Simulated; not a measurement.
# CrSe, r2SCANh: a self-consistent calculation at fixed positions

Program: an electronic-structure code (development build), plane waves with its own PAW datasets. The cell is a known structure type with other elements put in, at an estimated volume. It was generated, and needn't be a real material.

## Input

Lengths are in Å, energies in eV and positions fractional. Keys for the starting density, mixing and convergence are left out.

```yaml
crystal:
  lattice:
    - [0.0, 2.676652, 2.676652]
    - [2.676652, 0.0, 2.676652]
    - [2.676652, 2.676652, 0.0]
  atoms:
    - { symbol: Cr, position: [0.0, 0.0, 0.0], spin: 3.0 }
    - { symbol: Se, position: [0.5, 0.5, 0.5], spin: 0.0 }
kpoints:
  mp_grid: { grid: [4, 4, 4], shift: [0, 0, 0] }
magnetization:
  spin_polarized: true
scf:
  occupations: { method: fermi_dirac }
hamiltonian:
  pseudopotentials: { kind: paw }
  xc: r2scanh
basis:
  ecutwfc: 500
```

## Result

The hybrid ran on the mesh above. Its free energy and density were then corrected to a 6×6×6 mesh, by adding the change that an r2SCAN run showed between the two meshes.

- Free energy: -8861.3796 eV per cell, -4430.6898 eV per atom (its zero depends on the PAW datasets)
- Valence electrons: 30
- Spin: collinear
- Total spin moment of the cell: about 4.0 μB

Electrons near each atom are the smooth valence density's integral over a sphere (radii in Å: Cr 1.40, Se 1.40). The spheres may overlap, only waves up to 11 Å⁻¹ are summed, and the values aren't ionic charges. The spin moments are the program's own, from other spheres that don't overlap.

| Atom | Electrons | Spin moment, μB |
|---|---|---|
| Cr 1 | 13.00 | 3.75 |
| Se 2 | 15.23 | -0.13 |

Long-wave Fourier components of the smooth valence density, as the integral over the cell of the density times exp(-iG·r), in electrons:

| h k l | d, Å | Re | Im |
|---|---|---|---|
| 0 0 1 | 3.091 | -1.57 | 0.00 |
| 0 1 0 | 3.091 | -1.57 | 0.00 |
| 1 0 0 | 3.091 | -1.57 | 0.00 |
| 1 1 1 | 3.091 | -1.57 | 0.00 |
| 0 1 1 | 2.677 | 18.8 | 0.00 |
| 1 0 1 | 2.677 | 18.8 | 0.00 |
| 1 1 0 | 2.677 | 18.8 | 0.00 |
| 0 1 -1 | 1.893 | 13.7 | 0.00 |
| 1 0 -1 | 1.893 | 13.7 | 0.00 |
| 1 1 2 | 1.893 | 13.6 | 0.00 |
| 1 -1 0 | 1.893 | 13.6 | 0.00 |
| 1 2 1 | 1.893 | 13.7 | 0.00 |
| 2 1 1 | 1.893 | 13.7 | 0.00 |
| 0 1 2 | 1.614 | -0.97 | 0.00 |

This state isn't known to be the ground state. The atoms' spin moments are those before the correction to the finer mesh.
